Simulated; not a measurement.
# Cu5Al5, r2SCAN: a self-consistent calculation at fixed positions

Program: an electronic-structure code (development build), plane waves with its own PAW datasets. The cell is strained, with displaced atoms. It was generated, and needn't be a real material.

## Input

Lengths are in Å, energies in eV and positions fractional. Keys for the starting density, mixing and convergence are left out.

```yaml
crystal:
  lattice:
    - [-0.033826, 4.168941, -0.004184]
    - [2.116756, -2.095768, -5.776031]
    - [-6.159148, 2.134183, -0.012197]
  atoms:
    - { symbol: Cu, position: [0.043924, 0.982912, 0.004578] }
    - { symbol: Cu, position: [0.282203, 0.268311, 0.728141] }
    - { symbol: Cu, position: [0.707302, 0.765205, 0.249868] }
    - { symbol: Cu, position: [0.045249, 0.755687, 0.576838] }
    - { symbol: Cu, position: [0.921266, 0.241936, 0.481392] }
    - { symbol: Al, position: [0.518217, 0.45153, 0.453699] }
    - { symbol: Al, position: [0.227759, 0.519236, 0.128136] }
    - { symbol: Al, position: [0.815393, 0.560776, 0.845972] }
    - { symbol: Al, position: [0.386385, 0.954185, 0.189466] }
    - { symbol: Al, position: [0.562404, 0.026746, 0.788041] }
kpoints:
  mp_grid: { grid: [5, 3, 3], shift: [0.0, 0.0, 0.5] }
magnetization:
  spin_polarized: false
scf:
  occupations: { method: gaussian, width: 0.1212 }
  lower_state_search: "off"
hamiltonian:
  pseudopotentials: { kind: paw }
  xc: r2scan
basis:
  ecutwfc: 500
```

## Result

- Free energy: -35857.8309 eV per cell, -3585.7831 eV per atom (its zero depends on the PAW datasets)
- Energy extrapolated to zero smearing: -35857.8159 eV per cell
- Valence electrons: 110
- k-points at the start of the run: 23
- Spin: not polarised

Electrons near each atom are the smooth valence density's integral over a sphere (radii in Å: Cu 1.40, Al 1.40). The spheres may overlap, only waves up to 11 Å⁻¹ are summed, and the values aren't ionic charges.

| Atom | Electrons |
|---|---|
| Cu 1 | 19.01 |
| Cu 2 | 18.86 |
| Cu 3 | 18.96 |
| Cu 4 | 18.65 |
| Cu 5 | 18.74 |
| Al 6 | 2.20 |
| Al 7 | 2.29 |
| Al 8 | 2.36 |
| Al 9 | 2.36 |
| Al 10 | 2.25 |

Long-wave Fourier components of the smooth valence density, as its integral over the cell times exp(-iG·r), in electrons:

| h k l | d, Å | Re | Im |
|---|---|---|---|
| 0 1 0 | 5.782 | 16.8 | 2.55 |
| 0 0 1 | 5.776 | -16.0 | 5.18 |
| 0 1 -1 | 5.030 | -7.84 | 10.5 |
| 1 -1 1 | 3.868 | 38.1 | -6.85 |
| 1 0 0 | 3.834 | 35.1 | -1.81 |
| 1 0 1 | 3.607 | 20.0 | 0.20 |
| 1 -1 0 | 3.572 | 33.0 | -3.32 |
| 0 1 1 | 3.530 | 36.8 | 2.77 |
| 0 2 -1 | 3.030 | 44.6 | 8.04 |
| 0 1 -2 | 3.028 | 3.04 | -4.26 |
| 1 -1 2 | 2.945 | -35.5 | -7.40 |
| 1 -2 1 | 2.928 | 8.45 | -18.8 |
| 1 1 0 | 2.917 | -2.18 | 0.95 |
| 1 0 -1 | 2.898 | -39.6 | -11.1 |

This state isn't known to be the ground state.
